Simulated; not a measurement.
# V2Mg2O6, a composed functional: a self-consistent calculation at fixed positions

Program: an electronic-structure code (development build), plane waves with its own PAW datasets. The cell is strained, with displaced atoms. It was generated, and needn't be a real material.

## Input

Lengths are in Å, energies in eV and positions fractional. Keys for the starting density, mixing and convergence are left out.

```yaml
crystal:
  lattice:
    - [5.132712, 0.135966, -0.132709]
    - [2.437637, -4.883014, 0.01746]
    - [0.131405, 0.087663, -5.611054]
  atoms:
    - { symbol: V, position: [0.320467, 0.362402, 0.986575] }
    - { symbol: V, position: [0.677978, 0.65201, 0.996717] }
    - { symbol: Mg, position: [0.191544, 0.62862, 0.497188] }
    - { symbol: Mg, position: [0.804065, 0.377863, 0.501904] }
    - { symbol: O, position: [0.49528, 0.509486, 0.750004] }
    - { symbol: O, position: [0.004814, 0.499347, 0.250751] }
    - { symbol: O, position: [0.505947, 0.498788, 0.242758] }
    - { symbol: O, position: [0.005017, 0.498254, 0.758258] }
    - { symbol: O, position: [0.000254, 0.00464, 0.499718] }
    - { symbol: O, position: [0.499254, 0.998217, 0.005784] }
kpoints:
  mp_grid: { grid: [3, 2, 2], shift: [0, 0, 0] }
magnetization:
  spin_polarized: false
scf:
  occupations: { method: fermi_dirac, width: 0.0379 }
hamiltonian:
  pseudopotentials: { kind: paw }
  xc:
    exchange: pbe
    correlation: pbe
    exx: { coeff: 0.209, omega: 0.153 }
basis:
  ecutwfc: 420
```

## Result

The hybrid ran on the mesh above. Its free energy and density were then corrected to a 4×4×3 mesh, by adding the change that a PBE run showed between the two meshes.

- Free energy: -13079.6249 eV per cell, -1307.9625 eV per atom (its zero depends on the PAW datasets)
- Valence electrons: 82
- k-points at the start of the run: 8
- Spin: not polarised

Electrons near each atom are the smooth valence density's integral over a sphere (radii in Å: V 1.40, Mg 1.40, O 0.95). The spheres may overlap, only waves up to 11 Å⁻¹ are summed, and the values aren't ionic charges.

| Atom | Electrons |
|---|---|
| V 1 | 12.80 |
| V 2 | 13.00 |
| Mg 3 | 10.08 |
| Mg 4 | 10.11 |
| O 5 | 5.77 |
| O 6 | 5.71 |
| O 7 | 5.73 |
| O 8 | 5.75 |
| O 9 | 5.67 |
| O 10 | 5.78 |

Long-wave Fourier components of the smooth valence density, as its integral over the cell times exp(-iG·r), in electrons:

| h k l | d, Å | Re | Im |
|---|---|---|---|
| 0 0 1 | 5.604 | 4.54 | 0.82 |
| 0 1 0 | 4.944 | -35.4 | 0.93 |
| 1 0 0 | 4.647 | -2.70 | -0.29 |
| 1 1 0 | 4.456 | -1.71 | -0.03 |
| 0 1 -1 | 3.765 | -1.62 | 1.30 |
| 1 0 1 | 3.683 | -22.8 | -0.35 |
| 0 1 1 | 3.652 | -0.99 | -0.22 |
| 1 1 1 | 3.536 | -24.7 | 0.19 |
| 1 0 -1 | 3.480 | -23.5 | 0.18 |
| 1 1 -1 | 3.441 | -23.8 | 0.60 |
| 1 -1 0 | 2.839 | 2.78 | 1.05 |
| 0 0 2 | 2.802 | 20.2 | 1.49 |
| 1 2 0 | 2.709 | 2.15 | -0.99 |
| 1 -1 1 | 2.588 | 17.7 | 1.97 |

This state isn't known to be the ground state.
